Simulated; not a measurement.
# F6KRb2Bi, a composed functional: a self-consistent calculation at fixed positions

Program: an electronic-structure code (development build), plane waves with its own PAW datasets. The cell is strained, with displaced atoms. It was generated, and needn't be a real material.

## Input

Lengths are in Å, energies in eV and positions fractional. Keys for the starting density, mixing and convergence are left out.

```yaml
crystal:
  lattice:
    - [0.157093, 4.562997, 4.708311]
    - [5.059761, 0.066338, 4.799066]
    - [4.938935, 4.532926, 0.187164]
  atoms:
    - { symbol: F, position: [0.779393, 0.191392, 0.229858] }
    - { symbol: F, position: [0.230761, 0.813007, 0.223726] }
    - { symbol: F, position: [0.218748, 0.754701, 0.775457] }
    - { symbol: F, position: [0.734193, 0.284108, 0.761918] }
    - { symbol: F, position: [0.189475, 0.266632, 0.780291] }
    - { symbol: F, position: [0.728195, 0.771584, 0.264511] }
    - { symbol: K, position: [0.523293, 0.503015, 0.487725] }
    - { symbol: Rb, position: [0.175704, 0.250078, 0.306849] }
    - { symbol: Rb, position: [0.762327, 0.721944, 0.749008] }
    - { symbol: Bi, position: [0.017862, 0.040781, 0.982566] }
kpoints:
  mp_grid: { grid: [2, 2, 2], shift: [0, 0, 0] }
magnetization:
  spin_polarized: false
scf:
  occupations: { method: fermi_dirac, width: 0.0503 }
hamiltonian:
  pseudopotentials: { kind: paw }
  xc:
    exchange: pbe
    correlation: pbe
    exx: { coeff: 0.305, omega: 0.312 }
basis:
  ecutwfc: 420
```

## Result

The hybrid ran on the mesh above. Its free energy and density were then corrected to a 4×4×4 mesh, by adding the change that a PBE run showed between the two meshes.

- Free energy: -25336.0597 eV per cell, -2533.6060 eV per atom (its zero depends on the PAW datasets)
- Valence electrons: 84
- k-points at the start of the run: 8
- Spin: not polarised

Electrons near each atom are the smooth valence density's integral over a sphere (radii in Å: F 0.96, K 1.40, Rb 1.40, Bi 1.40). The spheres may overlap, only waves up to 11 Å⁻¹ are summed, and the values aren't ionic charges.

| Atom | Electrons |
|---|---|
| F 1 | 6.80 |
| F 2 | 6.78 |
| F 3 | 6.71 |
| F 4 | 6.76 |
| F 5 | 6.87 |
| F 6 | 6.73 |
| K 7 | 8.02 |
| Rb 8 | 7.44 |
| Rb 9 | 7.44 |
| Bi 10 | 13.20 |

Long-wave Fourier components of the smooth valence density, as its integral over the cell times exp(-iG·r), in electrons:

| h k l | d, Å | Re | Im |
|---|---|---|---|
| 1 1 1 | 5.568 | 7.78 | -1.67 |
| 0 1 0 | 5.460 | 6.83 | -2.54 |
| 1 0 0 | 5.338 | 12.1 | 0.98 |
| 0 0 1 | 5.287 | 6.08 | 1.12 |
| 0 1 1 | 4.914 | 18.9 | -8.76 |
| 1 1 0 | 4.654 | 18.0 | -10.4 |
| 1 0 1 | 4.514 | 18.4 | -1.28 |
| 1 2 1 | 3.481 | 11.5 | -10.4 |
| 1 1 2 | 3.336 | 12.4 | -3.88 |
| 1 -1 0 | 3.313 | 12.2 | 2.76 |
| 1 0 -1 | 3.285 | 11.4 | -4.10 |
| 2 1 1 | 3.274 | 10.7 | -2.11 |
| 0 1 -1 | 3.207 | 11.1 | 4.66 |
| 1 2 2 | 2.985 | -3.77 | -4.96 |

This state isn't known to be the ground state.
